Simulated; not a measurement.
# SrFe2O4, PBE +U: a self-consistent calculation at fixed positions

Program: an electronic-structure code (development build), plane waves with its own PAW datasets. The cell is a known structure type with other elements put in, at an estimated volume. It was generated, and needn't be a real material.

## Input

Lengths are in Å, energies in eV and positions fractional. Keys for the starting density, mixing and convergence are left out.

```yaml
crystal:
  lattice:
    - [3.54776857, 0.0, 0.0]
    - [-1.77388428, 3.07246003, 0.0]
    - [0.0, -2.04830335, 8.68914484]
  atoms:
    - { symbol: Sr, position: [0.0, 0.0, 0.0] }
    - { symbol: Fe, position: [0.21518, 0.43036, 0.64554], spin: 4, spin_axis: [0.0, -0.22944, 0.97332] }
    - { symbol: Fe, position: [0.78482, 0.56964, 0.35446], spin: -4, spin_axis: [0.0, -0.22944, 0.97332] }
    - { symbol: O, position: [0.1281, 0.2562, 0.3843] }
    - { symbol: O, position: [0.8719, 0.7438, 0.6157] }
    - { symbol: O, position: [0.2926, 0.5852, 0.8778] }
    - { symbol: O, position: [0.7074, 0.4148, 0.1222] }
kpoints:
  mp_grid: { grid: [6, 6, 2], shift: [0.0, 0.0, 0.0] }
magnetization:
  noncollinear: true
  spin_orbit: false
scf:
  occupations: { method: fermi_dirac, width: 0.0114 }
hamiltonian:
  pseudopotentials: { kind: paw }
  xc: pbe
  hubbard:
    projectors: all-electron-ortho-atomic
    sites: [{ species: Fe, l: d, u_eff: 6.9 }]
basis:
  ecutwfc: 420
```

## Result

- Free energy: -14769.7613 eV per cell, -2109.9659 eV per atom (its zero depends on the PAW datasets)
- Energy extrapolated to zero smearing: -14769.7613 eV per cell
- Valence electrons: 66
- k-points at the start of the run: 42
- Spin: spinor wavefunctions
- Total spin moment of the cell: about (0.0, 0.0, 0.0) μB

Electrons near each atom are the smooth valence density's integral over a sphere (radii in Å: Sr 1.40, Fe 1.40, O 0.95). The spheres may overlap, only waves up to 11 Å⁻¹ are summed, and the values aren't ionic charges. The spin moments are the program's own, under a smooth weight round each atom that overlaps its neighbours', so an atom can show some of a neighbour's spin and they needn't add up to the total.

| Atom | Electrons | Spin moment (x, y, z), μB |
|---|---|---|
| Sr 1 | 8.45 | 0.00, 0.00, 0.00 |
| Fe 2 | 15.22 | 0.00, -0.92, 3.92 |
| Fe 3 | 15.22 | 0.00, 0.92, -3.92 |
| O 4 | 5.68 | 0.00, 0.11, -0.45 |
| O 5 | 5.68 | 0.00, -0.11, 0.45 |
| O 6 | 5.66 | 0.00, -0.09, 0.40 |
| O 7 | 5.66 | 0.00, 0.09, -0.40 |

Eigenvalues of the Hubbard occupation matrices (spin and orbital together):

- Fe 2 3d: 0.07 0.07 0.14 0.14 0.39 0.99 1.00 1.00 1.00 1.00
- Fe 3 3d: 0.07 0.07 0.14 0.14 0.39 0.99 1.00 1.00 1.00 1.00

Long-wave Fourier components of the smooth valence density, as its integral over the cell times exp(-iG·r), in electrons:

| h k l | d, Å | Re | Im |
|---|---|---|---|
| 0 0 1 | 8.689 | -9.63 | 0.00 |
| 0 0 2 | 4.345 | 1.60 | 0.00 |
| 0 1 -1 | 3.051 | 13.7 | 0.00 |
| 1 0 0 | 3.051 | 13.7 | 0.00 |
| 1 -1 0 | 3.051 | 13.7 | 0.00 |
| 0 1 0 | 2.990 | -23.6 | 0.00 |
| 1 0 -1 | 2.990 | -23.6 | 0.00 |
| 1 -1 1 | 2.990 | -23.6 | 0.00 |
| 0 0 3 | 2.896 | 23.5 | 0.00 |
| 0 1 -2 | 2.779 | 13.5 | 0.00 |
| 1 0 1 | 2.779 | 13.5 | 0.00 |
| 1 -1 -1 | 2.779 | 13.5 | 0.00 |
| 0 1 1 | 2.647 | 9.12 | 0.00 |
| 1 0 -2 | 2.647 | 9.12 | 0.00 |

This state isn't known to be the ground state.
